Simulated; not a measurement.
# Bi2O4HoBrAl, r2SCAN: a self-consistent calculation at fixed positions

Program: an electronic-structure code (development build), plane waves with its own PAW datasets. The cell is a crystal's, with a point defect. It was generated, and needn't be a real material.

## Input

Lengths are in Å, energies in eV and positions fractional. Keys for the starting density, mixing and convergence are left out.

```yaml
crystal:
  lattice:
    - [3.915966, -0.052367, -0.007454]
    - [-0.052367, 3.884105, -0.044998]
    - [-0.017629, -0.106423, 9.391531]
  atoms:
    - { symbol: Bi, position: [0.507154, 0.507197, 0.732599] }
    - { symbol: Bi, position: [0.504509, 0.489953, 0.264149] }
    - { symbol: O, position: [0.480862, 0.002812, 0.853365] }
    - { symbol: O, position: [0.983065, 0.50386, 0.839866] }
    - { symbol: O, position: [0.514269, 0.988636, 0.152339] }
    - { symbol: O, position: [0.979528, 0.499765, 0.158061] }
    - { symbol: Ho, position: [0.001615, 0.987881, 0.994337] }
    - { symbol: Br, position: [0.008294, 0.997955, 0.49645] }
    - { symbol: Al, position: [0.49879, 0.998569, 0.46241] }
kpoints:
  mp_grid: { grid: [5, 5, 2], shift: [0.5, 0.5, 0.5] }
magnetization:
  spin_polarized: false
scf:
  occupations: { method: methfessel_paxton, width: 0.0345 }
hamiltonian:
  pseudopotentials: { kind: paw }
  xc: r2scan
basis:
  ecutwfc: 500
```

## Result

- Free energy: -41755.2002 eV per cell, -4639.4667 eV per atom (its zero depends on the PAW datasets)
- Energy extrapolated to zero smearing: -41755.1995 eV per cell
- Valence electrons: 85
- k-points at the start of the run: 25
- Spin: not polarised

Electrons near each atom are the smooth valence density's integral over a sphere (radii in Å: Bi 1.40, O 0.95, Ho 1.40, Br 1.40, Al 1.40). The spheres may overlap, only waves up to 11 Å⁻¹ are summed, and the values aren't ionic charges.

| Atom | Electrons |
|---|---|
| Bi 1 | 12.84 |
| Bi 2 | 13.00 |
| O 3 | 5.71 |
| O 4 | 5.73 |
| O 5 | 5.71 |
| O 6 | 5.71 |
| Ho 7 | 18.89 |
| Br 8 | 6.65 |
| Al 9 | 3.43 |

Long-wave Fourier components of the smooth valence density, as its integral over the cell times exp(-iG·r), in electrons:

| h k l | d, Å | Re | Im |
|---|---|---|---|
| 0 0 1 | 9.390 | 21.5 | -0.16 |
| 0 0 2 | 4.695 | -6.37 | 1.76 |
| 1 0 0 | 3.915 | -1.22 | 1.37 |
| 0 1 0 | 3.882 | 1.38 | 1.48 |
| 1 0 -1 | 3.619 | 13.2 | -0.36 |
| 0 1 -1 | 3.617 | 13.7 | 1.22 |
| 1 0 1 | 3.608 | 14.7 | 1.43 |
| 0 1 1 | 3.559 | 12.1 | 1.41 |
| 0 0 3 | 3.130 | -2.76 | 1.29 |
| 0 1 -2 | 3.026 | 33.0 | -0.74 |
| 1 0 -2 | 3.013 | 29.3 | -2.25 |
| 1 0 2 | 3.000 | 31.3 | -0.22 |
| 0 1 2 | 2.959 | 33.0 | 2.85 |
| 1 -1 0 | 2.795 | 12.3 | -2.95 |

This state isn't known to be the ground state.
